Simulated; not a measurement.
# Nd2N2Br2, BLYP +U: a self-consistent calculation at fixed positions

Program: an electronic-structure code (development build), plane waves with its own PAW datasets. The cell is a known structure type with other elements put in, at an estimated volume. It was generated, and needn't be a real material.

## Input

Lengths are in Å, energies in eV and positions fractional. Keys for the starting density, mixing and convergence are left out.

```yaml
crystal:
  lattice:
    - [4.31260918, 0.0, 0.0]
    - [0.0, 3.67785317, 0.0]
    - [0.0, 0.0, 9.1501554]
  atoms:
    - { symbol: Nd, position: [0.0, 0.5, 0.08] }
    - { symbol: Nd, position: [0.5, 0.0, 0.92] }
    - { symbol: "N", position: [0.0, 0.0, 0.95] }
    - { symbol: "N", position: [0.5, 0.5, 0.05] }
    - { symbol: Br, position: [0.0, 0.0, 0.33] }
    - { symbol: Br, position: [0.5, 0.5, 0.67] }
kpoints:
  mp_grid: { grid: [4, 5, 2], shift: [0.5, 0.0, 0.5] }
magnetization:
  spin_polarized: false
scf:
  occupations: { method: fermi_dirac }
hamiltonian:
  pseudopotentials: { kind: paw }
  xc: blyp
  hubbard:
    projectors: all-electron-ortho-atomic
    sites: [{ species: Nd, l: f, u: 5.7, j: 0.72 }]
basis:
  ecutwfc: 420
```

## Result

- Free energy: -21059.3417 eV per cell, -3509.8903 eV per atom (its zero depends on the PAW datasets)
- Energy extrapolated to zero smearing: -21059.3316 eV per cell
- Valence electrons: 52
- k-points at the start of the run: 6
- Spin: not polarised

Electrons near each atom are the smooth valence density's integral over a sphere (radii in Å: Nd 1.40, N 1.02, Br 1.40). The spheres may overlap, only waves up to 11 Å⁻¹ are summed, and the values aren't ionic charges.

| Atom | Electrons |
|---|---|
| Nd 1 | 11.97 |
| Nd 2 | 11.97 |
| N 3 | 5.08 |
| N 4 | 5.08 |
| Br 5 | 6.05 |
| Br 6 | 6.05 |

Eigenvalues of the Hubbard occupation matrices (for one spin):

- Nd 1 4f: 0.01 0.02 0.03 0.12 0.13 0.23 0.99
- Nd 2 4f: 0.01 0.02 0.03 0.12 0.13 0.23 0.99

Long-wave Fourier components of the smooth valence density, as its integral over the cell times exp(-iG·r), in electrons:

| h k l | d, Å | Re | Im |
|---|---|---|---|
| 0 0 1 | 9.150 | 25.1 | 0.00 |
| 0 0 2 | 4.575 | 12.2 | 0.00 |
| 1 0 1 | 3.901 | 0.00 | -12.9 |
| 1 0 -1 | 3.901 | 0.00 | 12.9 |
| 0 1 1 | 3.413 | 0.00 | 3.35 |
| 0 1 -1 | 3.413 | 0.00 | -3.35 |
| 1 0 2 | 3.138 | 0.00 | -2.21 |
| 1 0 -2 | 3.138 | 0.00 | 2.21 |
| 0 0 3 | 3.050 | 11.1 | 0.00 |
| 0 1 2 | 2.866 | 0.00 | 18.7 |
| 0 1 -2 | 2.866 | 0.00 | -18.7 |
| 1 1 0 | 2.798 | -0.13 | 0.00 |
| 1 -1 0 | 2.798 | -0.13 | 0.00 |
| 1 1 1 | 2.676 | -5.68 | 0.00 |

This state isn't known to be the ground state.
